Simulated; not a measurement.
# Rh4Pr2, PBE: a self-consistent calculation at fixed positions

Program: an electronic-structure code (development build), plane waves with its own PAW datasets. The cell is a known structure type with other elements put in, then strained and with its atoms displaced. It was generated, and needn't be a real material.

## Input

Lengths are in Å, energies in eV and positions fractional. Keys for the starting density, mixing and convergence are left out.

```yaml
crystal:
  lattice:
    - [0.008038, 3.886294, 3.816997]
    - [3.800422, 0.009133, 3.815902]
    - [3.769099, 3.853876, 0.040456]
  atoms:
    - { symbol: Rh, position: [0.638639, 0.615684, 0.621007] }
    - { symbol: Rh, position: [0.127612, 0.617366, 0.621536] }
    - { symbol: Rh, position: [0.639444, 0.631284, 0.133618] }
    - { symbol: Rh, position: [0.636576, 0.116193, 0.639431] }
    - { symbol: Pr, position: [0.990997, 0.007211, 0.960505] }
    - { symbol: Pr, position: [0.249638, 0.275795, 0.246037] }
kpoints:
  mp_grid: { grid: [4, 4, 4], shift: [0.5, 0.0, 0.0] }
magnetization:
  spin_polarized: false
scf:
  occupations: { method: fermi_dirac }
  lower_state_search: "off"
hamiltonian:
  pseudopotentials: { kind: paw }
  xc: pbe
basis:
  ecutwfc: 420
```

## Result

- Free energy: -39483.9045 eV per cell, -6580.6507 eV per atom (its zero depends on the PAW datasets)
- Energy extrapolated to zero smearing: -39483.5484 eV per cell
- Valence electrons: 94
- k-points at the start of the run: 32
- Spin: not polarised

Electrons near each atom are the smooth valence density's integral over a sphere (radii in Å: Rh 1.40, Pr 1.40). The spheres may overlap, only waves up to 11 Å⁻¹ are summed, and the values aren't ionic charges.

| Atom | Electrons |
|---|---|
| Rh 1 | 16.36 |
| Rh 2 | 16.33 |
| Rh 3 | 16.35 |
| Rh 4 | 16.34 |
| Pr 5 | 10.57 |
| Pr 6 | 10.55 |

Long-wave Fourier components of the smooth valence density, as its integral over the cell times exp(-iG·r), in electrons:

| h k l | d, Å | Re | Im |
|---|---|---|---|
| 1 1 1 | 4.426 | -11.9 | -6.10 |
| 1 0 0 | 4.413 | -8.38 | 13.4 |
| 0 1 0 | 4.412 | -12.2 | 10.3 |
| 0 0 1 | 4.364 | -10.8 | 12.7 |
| 1 0 1 | 3.865 | -1.44 | 2.15 |
| 1 1 0 | 3.796 | -2.07 | 1.37 |
| 0 1 1 | 3.780 | 3.49 | 2.55 |
| 2 1 1 | 2.723 | 8.71 | -3.07 |
| 1 -1 0 | 2.711 | 9.28 | 1.26 |
| 1 1 2 | 2.694 | 8.72 | 2.68 |
| 0 1 -1 | 2.694 | 9.08 | -3.22 |
| 1 2 1 | 2.693 | 8.72 | -1.59 |
| 1 0 -1 | 2.665 | 8.95 | -1.14 |
| 2 0 1 | 2.331 | 15.8 | 15.5 |

This state isn't known to be the ground state.
